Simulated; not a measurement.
# MgZnAg2, r2SCAN: a self-consistent calculation at fixed positions

Program: an electronic-structure code (development build), plane waves with its own PAW datasets. The cell is strained, with displaced atoms. It was generated, and needn't be a real material.

## Input

Lengths are in Å, energies in eV and positions fractional. Keys for the starting density, mixing and convergence are left out.

```yaml
crystal:
  lattice:
    - [-0.036139, 3.257337, 3.25282]
    - [3.168495, -0.105089, 3.32177]
    - [3.135738, 3.29353, -0.072332]
  atoms:
    - { symbol: Mg, position: [0.009589, 0.042017, 0.968566] }
    - { symbol: Zn, position: [0.517203, 0.558147, 0.429029] }
    - { symbol: Ag, position: [0.256106, 0.272909, 0.18544] }
    - { symbol: Ag, position: [0.795614, 0.691601, 0.724425] }
kpoints:
  mp_grid: { grid: [5, 5, 5], shift: [0.5, 0.5, 0.0] }
magnetization:
  spin_polarized: false
scf:
  occupations: { method: fermi_dirac }
  lower_state_search: "off"
hamiltonian:
  pseudopotentials: { kind: paw }
  xc: r2scan
basis:
  ecutwfc: 500
```

## Result

- Free energy: -20460.1630 eV per cell, -5115.0407 eV per atom (its zero depends on the PAW datasets)
- Energy extrapolated to zero smearing: -20460.1462 eV per cell
- Valence electrons: 60
- k-points at the start of the run: 63
- Spin: not polarised

Electrons near each atom are the smooth valence density's integral over a sphere (radii in Å: Mg 1.40, Zn 1.40, Ag 1.40). The spheres may overlap, only waves up to 11 Å⁻¹ are summed, and the values aren't ionic charges.

| Atom | Electrons |
|---|---|
| Mg 1 | 9.04 |
| Zn 2 | 11.19 |
| Ag 3 | 18.12 |
| Ag 4 | 18.16 |

Long-wave Fourier components of the smooth valence density, as its integral over the cell times exp(-iG·r), in electrons:

| h k l | d, Å | Re | Im |
|---|---|---|---|
| 0 1 0 | 3.854 | -8.71 | 0.50 |
| 0 0 1 | 3.803 | 2.54 | -1.56 |
| 1 0 0 | 3.753 | 1.94 | -0.04 |
| 1 1 1 | 3.697 | -1.45 | -0.67 |
| 1 0 1 | 3.325 | -10.3 | 0.81 |
| 1 1 0 | 3.321 | -11.9 | -5.10 |
| 0 1 1 | 3.170 | -8.13 | -9.85 |
| 0 1 -1 | 2.401 | 29.7 | -11.4 |
| 1 -1 0 | 2.319 | 30.8 | -1.94 |
| 2 1 1 | 2.301 | 32.7 | -0.74 |
| 1 0 -1 | 2.295 | 29.9 | -13.8 |
| 1 2 1 | 2.291 | 30.1 | 1.35 |
| 1 1 2 | 2.270 | 29.4 | 12.8 |
| 1 -1 1 | 2.031 | 8.62 | -1.86 |

This state isn't known to be the ground state.
